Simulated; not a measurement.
# Ca2CrO3, HSE06: a self-consistent calculation at fixed positions

Program: an electronic-structure code (development build), plane waves with its own PAW datasets. The cell is a known structure type with other elements put in, at an estimated volume. It was generated, and needn't be a real material.

## Input

Lengths are in Å, energies in eV and positions fractional. Keys for the starting density, mixing and convergence are left out.

```yaml
crystal:
  lattice:
    - [0.0, 0.0, 3.20937792]
    - [0.0, -3.7214598, 0.0]
    - [6.02632298, 1.86072941, -1.60468847]
  atoms:
    - { symbol: Ca, position: [0.65, 0.15, 0.3] }
    - { symbol: Ca, position: [0.35, 0.85, 0.7] }
    - { symbol: Cr, position: [0.0, 0.5, 0.0], spin: 3.0 }
    - { symbol: O, position: [0.84, 0.34, 0.68] }
    - { symbol: O, position: [0.16, 0.66, 0.32] }
    - { symbol: O, position: [0.0, 0.0, 0.0] }
kpoints:
  mp_grid: { grid: [6, 5, 3], shift: [0, 0, 0] }
magnetization:
  spin_polarized: true
scf:
  occupations: { method: fermi_dirac }
hamiltonian:
  pseudopotentials: { kind: paw }
  xc: hse06
basis:
  ecutwfc: 420
```

## Result

- Free energy: -8721.2462 eV per cell, -1453.5410 eV per atom (its zero depends on the PAW datasets)
- Energy extrapolated to zero smearing: -8721.2447 eV per cell
- Valence electrons: 52
- k-points at the start of the run: 46
- Spin: collinear
- Total spin moment of the cell: about 4.0 μB

Electrons near each atom are the smooth valence density's integral over a sphere (radii in Å: Ca 1.40, Cr 1.40, O 0.95). The spheres may overlap, only waves up to 11 Å⁻¹ are summed, and the values aren't ionic charges. The spin moments are the program's own, from other spheres that don't overlap.

| Atom | Electrons | Spin moment, μB |
|---|---|---|
| Ca 1 | 8.66 | 0.01 |
| Ca 2 | 8.66 | 0.01 |
| Cr 3 | 14.45 | 2.69 |
| O 4 | 5.77 | 0.03 |
| O 5 | 5.77 | 0.03 |
| O 6 | 5.89 | 0.06 |

Long-wave Fourier components of the smooth valence density, as its integral over the cell times exp(-iG·r), in electrons:

| h k l | d, Å | Re | Im |
|---|---|---|---|
| 0 0 1 | 6.026 | 8.05 | 0.00 |
| 0 1 0 | 3.556 | -3.13 | 0.00 |
| 0 1 -1 | 3.556 | -3.13 | 0.00 |
| 1 0 0 | 3.101 | 12.5 | 0.00 |
| 1 0 -1 | 3.101 | 12.5 | 0.00 |
| 0 0 2 | 3.013 | -1.11 | 0.00 |
| 0 1 1 | 2.730 | -5.84 | 0.00 |
| 0 1 -2 | 2.730 | -5.84 | 0.00 |
| 1 0 1 | 2.507 | 13.5 | 0.00 |
| 1 0 -2 | 2.507 | 13.5 | 0.00 |
| 1 1 -1 | 2.430 | -21.2 | 0.00 |
| 1 -1 0 | 2.430 | -21.2 | 0.00 |
| 1 1 0 | 2.254 | 1.70 | 0.00 |
| 1 1 -2 | 2.254 | 1.70 | 0.00 |

This state isn't known to be the ground state. A hybrid can settle in a wrong state on a partly filled d or f shell, so these values are doubtful.
